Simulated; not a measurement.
# AlC23, r2SCAN: a self-consistent calculation at fixed positions

Program: an electronic-structure code (development build), plane waves with its own PAW datasets. The cell is a crystal's, with a point defect. It was generated, and needn't be a real material.

## Input

Lengths are in Å, energies in eV and positions fractional. Keys for the starting density, mixing and convergence are left out.

```yaml
crystal:
  lattice:
    - [0.0, 3.58846501, 3.58846501]
    - [3.58846501, 0.0, 3.58846501]
    - [5.38269751, 5.38269751, 0.0]
  atoms:
    - { symbol: Al, position: [0.0, 0.0, 0.0] }
    - { symbol: C, position: [0.0, 0.0, 0.333333333] }
    - { symbol: C, position: [0.0, 0.0, 0.666666667] }
    - { symbol: C, position: [0.0, 0.5, 0.0] }
    - { symbol: C, position: [0.0, 0.5, 0.333333333] }
    - { symbol: C, position: [0.0, 0.5, 0.666666667] }
    - { symbol: C, position: [0.5, 0.0, 0.0] }
    - { symbol: C, position: [0.5, 0.0, 0.333333333] }
    - { symbol: C, position: [0.5, 0.0, 0.666666667] }
    - { symbol: C, position: [0.5, 0.5, 0.0] }
    - { symbol: C, position: [0.5, 0.5, 0.333333333] }
    - { symbol: C, position: [0.5, 0.5, 0.666666667] }
    - { symbol: C, position: [0.125, 0.125, 0.083333333], spin: 0.25 }
    - { symbol: C, position: [0.125, 0.125, 0.416666667] }
    - { symbol: C, position: [0.125, 0.125, 0.75], spin: 0.25 }
    - { symbol: C, position: [0.125, 0.625, 0.083333333], spin: 0.25 }
    - { symbol: C, position: [0.125, 0.625, 0.416666667] }
    - { symbol: C, position: [0.125, 0.625, 0.75] }
    - { symbol: C, position: [0.625, 0.125, 0.083333333], spin: 0.25 }
    - { symbol: C, position: [0.625, 0.125, 0.416666667] }
    - { symbol: C, position: [0.625, 0.125, 0.75] }
    - { symbol: C, position: [0.625, 0.625, 0.083333333] }
    - { symbol: C, position: [0.625, 0.625, 0.416666667] }
    - { symbol: C, position: [0.625, 0.625, 0.75] }
kpoints:
  mp_grid: { grid: [4, 4, 3], shift: [0.5, 0.5, 0.5] }
magnetization:
  spin_polarized: true
scf:
  occupations: { method: fermi_dirac }
hamiltonian:
  pseudopotentials: { kind: paw }
  xc: r2scan
basis:
  ecutwfc: 500
```

## Result

- Free energy: -6312.3636 eV per cell, -263.0151 eV per atom (its zero depends on the PAW datasets)
- Energy extrapolated to zero smearing: -6312.3269 eV per cell
- Valence electrons: 95
- k-points at the start of the run: 16
- Spin: collinear, with every site's spin moment under 0.01 μB

Electrons near each atom are the smooth valence density's integral over a sphere (radii in Å: Al 1.40, C 1.06). The spheres may overlap, only waves up to 11 Å⁻¹ are summed, and the values aren't ionic charges.

| Atom | Electrons |
|---|---|
| Al 1 | 6.81 |
| C 2 | 4.65 |
| C 3 | 4.65 |
| C 4 | 4.64 |
| C 5 | 4.65 |
| C 6 | 4.65 |
| C 7 | 4.64 |
| C 8 | 4.65 |
| C 9 | 4.65 |
| C 10 | 4.64 |
| C 11 | 4.65 |
| C 12 | 4.66 |
| C 13 | 4.79 |
| C 14 | 4.65 |
| C 15 | 4.82 |
| C 16 | 4.79 |
| C 17 | 4.66 |
| C 18 | 4.66 |
| C 19 | 4.79 |
| C 20 | 4.66 |
| C 21 | 4.66 |
| C 22 | 4.66 |
| C 23 | 4.66 |
| C 24 | 4.66 |

Long-wave Fourier components of the smooth valence density, as its integral over the cell times exp(-iG·r), in electrons:

| h k l | d, Å | Re | Im |
|---|---|---|---|
| 0 0 1 | 6.215 | -1.17 | -0.01 |
| 1 1 1 | 4.395 | -1.30 | 0.06 |
| 0 1 0 | 4.144 | -1.31 | -0.12 |
| 1 0 0 | 4.144 | -1.31 | -0.12 |
| 1 0 1 | 4.144 | -1.37 | -0.01 |
| 0 1 1 | 4.144 | -1.37 | -0.01 |
| 1 1 0 | 3.588 | -1.48 | -0.01 |
| 1 1 2 | 3.588 | -1.40 | 0.14 |
| 0 0 2 | 3.108 | -1.49 | -0.23 |
| 0 1 -1 | 3.015 | -1.47 | -0.09 |
| 1 0 -1 | 3.015 | -1.47 | -0.09 |
| 1 0 2 | 3.015 | -1.57 | -0.01 |
| 0 1 2 | 3.015 | -1.57 | -0.01 |
| 1 -1 0 | 2.537 | -1.42 | 0.00 |

This state isn't known to be the ground state.
